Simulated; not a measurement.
# V2B2, a composed functional: a self-consistent calculation at fixed positions

Program: an electronic-structure code (development build), plane waves with its own PAW datasets. The cell matches entry 2107291 of the Crystallography Open Database, at 1.036 times its volume per atom.

## Input

Lengths are in Å, energies in eV and positions fractional. Keys for the starting density, mixing and convergence are left out.

```yaml
crystal:
  lattice:
    - [1.5488646, 4.07224509, 0.0]
    - [1.5488646, -4.07224509, 0.0]
    - [0.0, 0.0, -3.00838719]
  atoms:
    - { symbol: V, position: [0.1475, 0.8525, 0.75], spin: 2.0 }
    - { symbol: V, position: [0.8525, 0.1475, 0.25], spin: -2.0 }
    - { symbol: B, position: [0.43757, 0.56243, 0.75] }
    - { symbol: B, position: [0.56243, 0.43757, 0.25] }
kpoints:
  mp_grid: { grid: [6, 6, 6], shift: [0, 0, 0] }
magnetization:
  spin_polarized: true
scf:
  occupations: { method: gaussian, width: 0.106 }
hamiltonian:
  pseudopotentials: { kind: paw }
  xc: { exchange: pbesol, correlation: pbesol, exx: { coeff: 0.402 } }
basis:
  ecutwfc: 420
```

## Result

- Free energy: -6104.7028 eV per cell, -1526.1757 eV per atom (its zero depends on the PAW datasets)
- Energy extrapolated to zero smearing: -6104.7028 eV per cell
- Valence electrons: 32
- k-points at the start of the run: 52
- Spin: collinear
- Total spin moment of the cell: about 0.0 μB

Electrons near each atom are the smooth valence density's integral over a sphere (radii in Å: V 1.40, B 1.15). The spheres may overlap, only waves up to 11 Å⁻¹ are summed, and the values aren't ionic charges. The spin moments are the program's own, from other spheres that don't overlap.

| Atom | Electrons | Spin moment, μB |
|---|---|---|
| V 1 | 12.66 | 1.27 |
| V 2 | 12.66 | -1.24 |
| B 3 | 3.28 | 0.01 |
| B 4 | 3.27 | -0.02 |

Long-wave Fourier components of the smooth valence density, as its integral over the cell times exp(-iG·r), in electrons:

| h k l | d, Å | Re | Im |
|---|---|---|---|
| 1 -1 0 | 4.072 | -2.80 | 0.00 |
| 0 1 0 | 2.895 | 7.29 | 0.00 |
| 1 0 0 | 2.895 | 7.29 | 0.00 |
| 1 -1 1 | 2.420 | 11.9 | 0.00 |
| 1 -1 -1 | 2.420 | -11.9 | 0.00 |
| 0 1 1 | 2.086 | -9.87 | 0.00 |
| 0 1 -1 | 2.086 | 9.88 | 0.00 |
| 1 0 1 | 2.086 | 9.88 | 0.00 |
| 1 0 -1 | 2.086 | -9.87 | 0.00 |
| 1 -2 0 | 2.042 | -11.1 | -0.01 |
| 2 -1 0 | 2.042 | -11.1 | -0.01 |
| 2 -2 0 | 2.036 | -9.59 | 0.01 |
| 1 -2 1 | 1.689 | 3.52 | 0.00 |
| 1 -2 -1 | 1.689 | -3.52 | 0.01 |

This state isn't known to be the ground state.
